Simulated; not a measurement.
# Rb3PbHf2Se6, PBE: a self-consistent calculation at fixed positions

Program: an electronic-structure code (development build), plane waves with its own PAW datasets. The cell is a crystal's, with a point defect. It was generated, and needn't be a real material.

## Input

Lengths are in Å, energies in eV and positions fractional. Keys for the starting density, mixing and convergence are left out.

```yaml
crystal:
  lattice:
    - [8.84061, -0.05263, -0.405703]
    - [-0.02505, 4.221168, 0.010175]
    - [-2.014271, 0.036485, 10.82668]
  atoms:
    - { symbol: Rb, position: [0.062115, 0.263966, 0.662718] }
    - { symbol: Rb, position: [0.938478, 0.753829, 0.347806] }
    - { symbol: Pb, position: [0.743693, 0.257846, 0.994325] }
    - { symbol: Rb, position: [0.255587, 0.760589, 0.993635] }
    - { symbol: Hf, position: [0.41505, 0.2497, 0.337365] }
    - { symbol: Hf, position: [0.587552, 0.749313, 0.670663] }
    - { symbol: Se, position: [0.131661, 0.275862, 0.198163] }
    - { symbol: Se, position: [0.865409, 0.751163, 0.819191] }
    - { symbol: Se, position: [0.460936, 0.270322, 0.793254] }
    - { symbol: Se, position: [0.550308, 0.735277, 0.215977] }
    - { symbol: Se, position: [0.707374, 0.228702, 0.520563] }
    - { symbol: Se, position: [0.306985, 0.74415, 0.491336] }
kpoints:
  mp_grid: { grid: [2, 4, 2], shift: [0.5, 0.0, 0.5] }
magnetization:
  spin_polarized: false
scf:
  occupations: { method: fermi_dirac }
  lower_state_search: "off"
hamiltonian:
  pseudopotentials: { kind: paw }
  xc: pbe
basis:
  ecutwfc: 420
```

## Result

- Free energy: -85977.8218 eV per cell, -7164.8185 eV per atom (its zero depends on the PAW datasets)
- Energy extrapolated to zero smearing: -85977.7687 eV per cell
- Valence electrons: 189
- k-points at the start of the run: 8
- Spin: not polarised

Electrons near each atom are the smooth valence density's integral over a sphere (radii in Å: Rb 1.40, Pb 1.40, Hf 1.40, Se 1.40). The spheres may overlap, only waves up to 11 Å⁻¹ are summed, and the values aren't ionic charges.

| Atom | Electrons |
|---|---|
| Rb 1 | 7.46 |
| Rb 2 | 7.47 |
| Pb 3 | 11.80 |
| Rb 4 | 7.48 |
| Hf 5 | 23.58 |
| Hf 6 | 23.64 |
| Se 7 | 15.03 |
| Se 8 | 15.02 |
| Se 9 | 15.00 |
| Se 10 | 14.97 |
| Se 11 | 14.98 |
| Se 12 | 15.01 |

Long-wave Fourier components of the smooth valence density, as its integral over the cell times exp(-iG·r), in electrons:

| h k l | d, Å | Re | Im |
|---|---|---|---|
| 0 0 1 | 10.723 | -24.5 | 1.90 |
| 1 0 0 | 8.617 | -46.1 | 6.72 |
| 1 0 -1 | 7.617 | 53.8 | 6.83 |
| 1 0 1 | 6.075 | -9.83 | 4.45 |
| 0 0 2 | 5.361 | -27.5 | 4.26 |
| 1 0 -2 | 5.103 | 6.07 | 4.43 |
| 2 0 -1 | 4.356 | -6.37 | -0.64 |
| 2 0 0 | 4.308 | 10.2 | -0.46 |
| 0 1 0 | 4.221 | -4.15 | -3.40 |
| 1 0 2 | 4.148 | 22.8 | 3.04 |
| 0 1 1 | 3.933 | -24.3 | -1.52 |
| 0 1 -1 | 3.922 | 19.4 | -3.99 |
| 2 0 -2 | 3.808 | -0.69 | 4.49 |
| 1 -1 0 | 3.807 | 12.4 | 3.65 |

This state isn't known to be the ground state.
